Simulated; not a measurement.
# O6V4, HSE06: a self-consistent calculation at fixed positions

Program: an electronic-structure code (development build), plane waves with its own PAW datasets. The cell matches entry 1539770 of the Crystallography Open Database, at 1.000 times its volume per atom.

## Input

Lengths are in Å, energies in eV and positions fractional. Keys for the starting density, mixing and convergence are left out.

```yaml
crystal:
  lattice:
    - [4.3, 2.501, 0.0]
    - [4.3, -2.501, 0.0]
    - [5.57146, 0.0, -4.64691]
  atoms:
    - { symbol: O, position: [0.193, 0.503, 0.245] }
    - { symbol: O, position: [0.497, 0.807, 0.255] }
    - { symbol: O, position: [0.807, 0.497, 0.755] }
    - { symbol: O, position: [0.503, 0.193, 0.745] }
    - { symbol: O, position: [0.191, 0.809, 0.75] }
    - { symbol: O, position: [0.809, 0.191, 0.25] }
    - { symbol: V, position: [0.7717, 0.7701, 0.9553] }
    - { symbol: V, position: [0.2299, 0.2283, 0.5447] }
    - { symbol: V, position: [0.2283, 0.2299, 0.0447] }
    - { symbol: V, position: [0.7701, 0.7717, 0.4553] }
kpoints:
  mp_grid: { grid: [3, 3, 2], shift: [0, 0, 0] }
magnetization:
  spin_polarized: false
scf:
  occupations: { method: gaussian, width: 0.0159 }
hamiltonian:
  pseudopotentials: { kind: paw }
  xc: hse06
basis:
  ecutwfc: 420
```

## Result

The hybrid ran on the mesh above. Its free energy and density were then corrected to a 5×5×4 mesh, by adding the change that a PBE run showed between the two meshes.

- Free energy: -15044.7850 eV per cell, -1504.4785 eV per atom (its zero depends on the PAW datasets)
- Valence electrons: 88
- k-points at the start of the run: 8
- Spin: not polarised

Electrons near each atom are the smooth valence density's integral over a sphere (radii in Å: O 0.95, V 1.40). The spheres may overlap, only waves up to 11 Å⁻¹ are summed, and the values aren't ionic charges.

| Atom | Electrons |
|---|---|
| O 1 | 5.78 |
| O 2 | 5.78 |
| O 3 | 5.78 |
| O 4 | 5.78 |
| O 5 | 6.26 |
| O 6 | 6.26 |
| V 7 | 14.29 |
| V 8 | 14.29 |
| V 9 | 14.29 |
| V 10 | 14.29 |

Long-wave Fourier components of the smooth valence density, as its integral over the cell times exp(-iG·r), in electrons:

| h k l | d, Å | Re | Im |
|---|---|---|---|
| 1 0 1 | 4.109 | 0.11 | 0.00 |
| 0 1 1 | 4.109 | -0.11 | 0.00 |
| 1 0 0 | 3.703 | 2.14 | 0.00 |
| 0 1 0 | 3.703 | 2.14 | 0.00 |
| 1 1 2 | 3.603 | -37.5 | 0.00 |
| 1 1 0 | 2.754 | -27.2 | 0.00 |
| 0 1 2 | 2.690 | -10.9 | 0.00 |
| 1 0 2 | 2.690 | -10.9 | 0.00 |
| 1 -1 0 | 2.501 | 17.0 | 0.00 |
| 2 1 2 | 2.486 | -6.88 | 0.00 |
| 1 2 2 | 2.486 | -6.88 | 0.00 |
| 0 1 -1 | 2.362 | -0.59 | 0.00 |
| 1 0 -1 | 2.362 | 0.59 | 0.00 |
| 0 0 2 | 2.324 | 0.89 | 0.00 |

This state isn't known to be the ground state.
